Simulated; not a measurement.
# ZnWO6Sr2, r2SCAN: a self-consistent calculation at fixed positions

Program: an electronic-structure code (development build), plane waves with its own PAW datasets. The cell is a slab in vacuum. It was generated, and needn't be a real material.

## Input

Lengths are in Å, energies in eV and positions fractional. Keys for the starting density, mixing and convergence are left out.

```yaml
crystal:
  lattice:
    - [5.611207, 0.0, 0.0]
    - [-2.617151, 4.827698, 0.0]
    - [0.0, 0.0, 15.072304]
  atoms:
    - { symbol: Zn, position: [0.292171, 0.684398, 0.199838] }
    - { symbol: W, position: [0.959492, 0.039086, 0.042245], spin: 1.0 }
    - { symbol: O, position: [0.139544, 0.383276, 0.126957] }
    - { symbol: O, position: [0.126038, 0.835182, 0.125735] }
    - { symbol: O, position: [0.427121, 0.961422, 0.267443] }
    - { symbol: O, position: [0.424857, 0.518162, 0.263308] }
    - { symbol: O, position: [0.979703, 0.525971, 0.268382] }
    - { symbol: O, position: [0.589679, 0.841637, 0.120141] }
    - { symbol: Sr, position: [0.619184, 0.368376, 0.118933] }
    - { symbol: Sr, position: [0.944423, 0.010329, 0.275868] }
kpoints:
  mp_grid: { grid: [4, 4, 1], shift: [0.5, 0.5, 0.0] }
magnetization:
  spin_polarized: true
scf:
  occupations: { method: fermi_dirac }
hamiltonian:
  pseudopotentials: { kind: paw }
  xc: r2scan
basis:
  ecutwfc: 500
```

## Result

- Free energy: -24236.5855 eV per cell, -2423.6585 eV per atom (its zero depends on the PAW datasets)
- Energy extrapolated to zero smearing: -24236.5072 eV per cell
- Valence electrons: 82
- k-points at the start of the run: 8
- Spin: collinear
- Total spin moment of the cell: about 0.0 μB

Electrons near each atom are the smooth valence density's integral over a sphere (radii in Å: Zn 1.40, W 1.40, O 0.95, Sr 1.40). The spheres may overlap, only waves up to 11 Å⁻¹ are summed, and the values aren't ionic charges. The spin moments are the program's own, from other spheres that don't overlap.

| Atom | Electrons | Spin moment, μB |
|---|---|---|
| Zn 1 | 14.14 | -0.28 |
| W 2 | 12.06 | 1.12 |
| O 3 | 5.65 | -0.07 |
| O 4 | 5.61 | -0.06 |
| O 5 | 5.59 | -0.63 |
| O 6 | 5.58 | -0.62 |
| O 7 | 5.50 | -0.71 |
| O 8 | 5.61 | -0.05 |
| Sr 9 | 7.97 | 0.01 |
| Sr 10 | 7.92 | 0.01 |

Long-wave Fourier components of the smooth valence density, as its integral over the cell times exp(-iG·r), in electrons:

| h k l | d, Å | Re | Im |
|---|---|---|---|
| 0 0 1 | 15.072 | 33.0 | -61.1 |
| 0 0 2 | 7.536 | -22.9 | -32.3 |
| 0 0 3 | 5.024 | -8.44 | 3.02 |
| 1 0 0 | 4.933 | 7.33 | -9.51 |
| 0 1 0 | 4.828 | 4.48 | 9.71 |
| 1 -1 0 | 4.769 | 0.17 | 13.1 |
| 1 0 1 | 4.688 | -4.55 | -1.33 |
| 1 0 -1 | 4.688 | 17.3 | 0.02 |
| 0 1 1 | 4.598 | 16.7 | 2.83 |
| 0 1 -1 | 4.598 | -4.92 | -1.36 |
| 1 -1 1 | 4.546 | 14.5 | 11.3 |
| 1 -1 -1 | 4.546 | -4.15 | -0.30 |
| 1 0 2 | 4.127 | 3.06 | 11.8 |
| 1 0 -2 | 4.127 | 12.6 | 11.9 |

This state isn't known to be the ground state.
